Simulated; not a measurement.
# F6BaPb, PBE0: a self-consistent calculation at fixed positions

Program: an electronic-structure code (development build), plane waves with its own PAW datasets. The cell matches entry 1537422 of the Crystallography Open Database, at 1.023 times its volume per atom.

## Input

Lengths are in Å, energies in eV and positions fractional. Keys for the starting density, mixing and convergence are left out.

```yaml
crystal:
  lattice:
    - [5.018053, 0.0, 0.0]
    - [-0.596765, 4.982443, 0.0]
    - [-0.596765, -0.67251, 4.936848]
  atoms:
    - { symbol: F, position: [0.272, 0.272, 0.861] }
    - { symbol: F, position: [0.861, 0.272, 0.272] }
    - { symbol: F, position: [0.272, 0.861, 0.272] }
    - { symbol: F, position: [0.728, 0.728, 0.139] }
    - { symbol: F, position: [0.728, 0.139, 0.728] }
    - { symbol: F, position: [0.139, 0.728, 0.728] }
    - { symbol: Ba, position: [0.5, 0.5, 0.5] }
    - { symbol: Pb, position: [0.0, 0.0, 0.0] }
kpoints:
  mp_grid: { grid: [2, 2, 2], shift: [0, 0, 0] }
magnetization:
  spin_polarized: false
scf:
  occupations: { method: gaussian, width: 0.0159 }
hamiltonian:
  pseudopotentials: { kind: paw }
  xc: pbe0
basis:
  ecutwfc: 420
```

## Result

The hybrid ran on the mesh above. Its free energy and density were then corrected to a 4×4×4 mesh, by adding the change that a PBE run showed between the two meshes.

- Free energy: -22713.7684 eV per cell, -2839.2210 eV per atom (its zero depends on the PAW datasets)
- Valence electrons: 66
- k-points at the start of the run: 4
- Spin: not polarised

Electrons near each atom are the smooth valence density's integral over a sphere (radii in Å: F 0.96, Ba 1.40, Pb 1.40). The spheres may overlap, only waves up to 11 Å⁻¹ are summed, and the values aren't ionic charges.

| Atom | Electrons |
|---|---|
| F 1 | 6.75 |
| F 2 | 6.75 |
| F 3 | 6.75 |
| F 4 | 6.75 |
| F 5 | 6.75 |
| F 6 | 6.75 |
| Ba 7 | 7.34 |
| Pb 8 | 12.28 |

Long-wave Fourier components of the smooth valence density, as the integral over the cell of the density times exp(-iG·r), in electrons:

| h k l | d, Å | Re | Im |
|---|---|---|---|
| 0 0 1 | 4.937 | 8.87 | 0.00 |
| 1 0 0 | 4.937 | 8.87 | 0.00 |
| 0 1 0 | 4.937 | 8.87 | 0.00 |
| 1 0 -1 | 3.753 | 5.08 | 0.00 |
| 0 1 -1 | 3.753 | 5.08 | 0.00 |
| 1 -1 0 | 3.753 | 5.08 | 0.00 |
| 1 0 1 | 3.277 | 16.4 | 0.00 |
| 0 1 1 | 3.277 | 16.4 | 0.00 |
| 1 1 0 | 3.277 | 16.4 | 0.00 |
| 1 1 -1 | 2.988 | 13.6 | 0.00 |
| 1 -1 1 | 2.988 | 13.6 | 0.00 |
| 1 -1 -1 | 2.988 | 13.6 | 0.00 |
| 1 1 1 | 2.529 | -20.8 | 0.00 |
| 0 0 2 | 2.468 | -12.2 | 0.00 |

This state isn't known to be the ground state.
